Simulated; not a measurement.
# Nb2ZnBa3O9, LDA +U: a self-consistent calculation at fixed positions

Program: an electronic-structure code (development build), plane waves with its own PAW datasets. The cell is a known structure type with other elements put in, at an estimated volume. It was generated, and needn't be a real material.

## Input

Lengths are in Å, energies in eV and positions fractional. Keys for the starting density, mixing and convergence are left out.

```yaml
crystal:
  lattice:
    - [2.9334, 5.080785, 0.0]
    - [-2.93339, 5.080785, 0.0]
    - [0.0, 0.0, 7.210416]
  atoms:
    - { symbol: Nb, position: [0.3333, 0.3334, 0.174] }
    - { symbol: Nb, position: [0.6667, 0.6666, 0.826] }
    - { symbol: Zn, position: [0.0, 0.0, 0.5] }
    - { symbol: Ba, position: [0.0, 0.0, 0.0] }
    - { symbol: Ba, position: [0.3333, 0.3334, 0.6659] }
    - { symbol: Ba, position: [0.6667, 0.6666, 0.3341] }
    - { symbol: O, position: [0.5, 0.5, 0.0] }
    - { symbol: O, position: [0.0, 0.5, 0.0] }
    - { symbol: O, position: [0.5, 0.0, 0.0] }
    - { symbol: O, position: [0.1732, 0.1732, 0.3216] }
    - { symbol: O, position: [0.6536, 0.1732, 0.3216] }
    - { symbol: O, position: [0.1732, 0.6536, 0.3216] }
    - { symbol: O, position: [0.3464, 0.8268, 0.6784] }
    - { symbol: O, position: [0.8268, 0.8268, 0.6784] }
    - { symbol: O, position: [0.8268, 0.3464, 0.6784] }
kpoints:
  mp_grid: { grid: [4, 4, 3], shift: [0.0, 0.0, 0.0] }
magnetization:
  spin_polarized: false
scf:
  occupations: { method: fermi_dirac }
  lower_state_search: "off"
hamiltonian:
  pseudopotentials: { kind: paw }
  xc: lda
  hubbard: { projectors: atomic, sites: [{ species: Nb, l: d, u_eff: 1.15 }] }
basis:
  ecutwfc: 420
```

## Result

- Free energy: -34484.3580 eV per cell, -2298.9572 eV per atom (its zero depends on the PAW datasets)
- Energy extrapolated to zero smearing: -34484.3580 eV per cell
- Valence electrons: 122
- k-points at the start of the run: 17
- Spin: not polarised

Electrons near each atom are the smooth valence density's integral over a sphere (radii in Å: Nb 1.40, Zn 1.40, Ba 1.40, O 0.95). The spheres may overlap, only waves up to 11 Å⁻¹ are summed, and the values aren't ionic charges.

| Atom | Electrons |
|---|---|
| Nb 1 | 11.95 |
| Nb 2 | 11.95 |
| Zn 3 | 11.27 |
| Ba 4 | 7.37 |
| Ba 5 | 7.34 |
| Ba 6 | 7.34 |
| O 7 | 5.67 |
| O 8 | 5.67 |
| O 9 | 5.66 |
| O 10 | 5.65 |
| O 11 | 5.65 |
| O 12 | 5.65 |
| O 13 | 5.65 |
| O 14 | 5.65 |
| O 15 | 5.65 |

Eigenvalues of the Hubbard occupation matrices (for one spin):

- Nb 1 4d: 0.50 0.51 0.51 0.61 0.61
- Nb 2 4d: 0.50 0.51 0.51 0.61 0.61

Long-wave Fourier components of the smooth valence density, as its integral over the cell times exp(-iG·r), in electrons:

| h k l | d, Å | Re | Im |
|---|---|---|---|
| 0 0 1 | 7.210 | 1.46 | 0.00 |
| 1 0 0 | 5.081 | -1.09 | 0.00 |
| 1 1 0 | 5.081 | -1.09 | 0.00 |
| 0 1 0 | 5.081 | -1.11 | 0.00 |
| 1 0 1 | 4.153 | -26.6 | 0.00 |
| 1 0 -1 | 4.153 | 1.96 | 0.00 |
| 1 1 1 | 4.153 | 1.96 | 0.00 |
| 1 1 -1 | 4.153 | -26.6 | 0.00 |
| 0 1 1 | 4.153 | -26.6 | 0.00 |
| 0 1 -1 | 4.153 | 1.95 | 0.00 |
| 0 0 2 | 3.605 | -3.58 | 0.00 |
| 1 0 2 | 2.940 | 3.09 | 0.00 |
| 1 0 -2 | 2.940 | 18.1 | 0.00 |
| 1 1 2 | 2.940 | 18.1 | 0.00 |

This state isn't known to be the ground state.
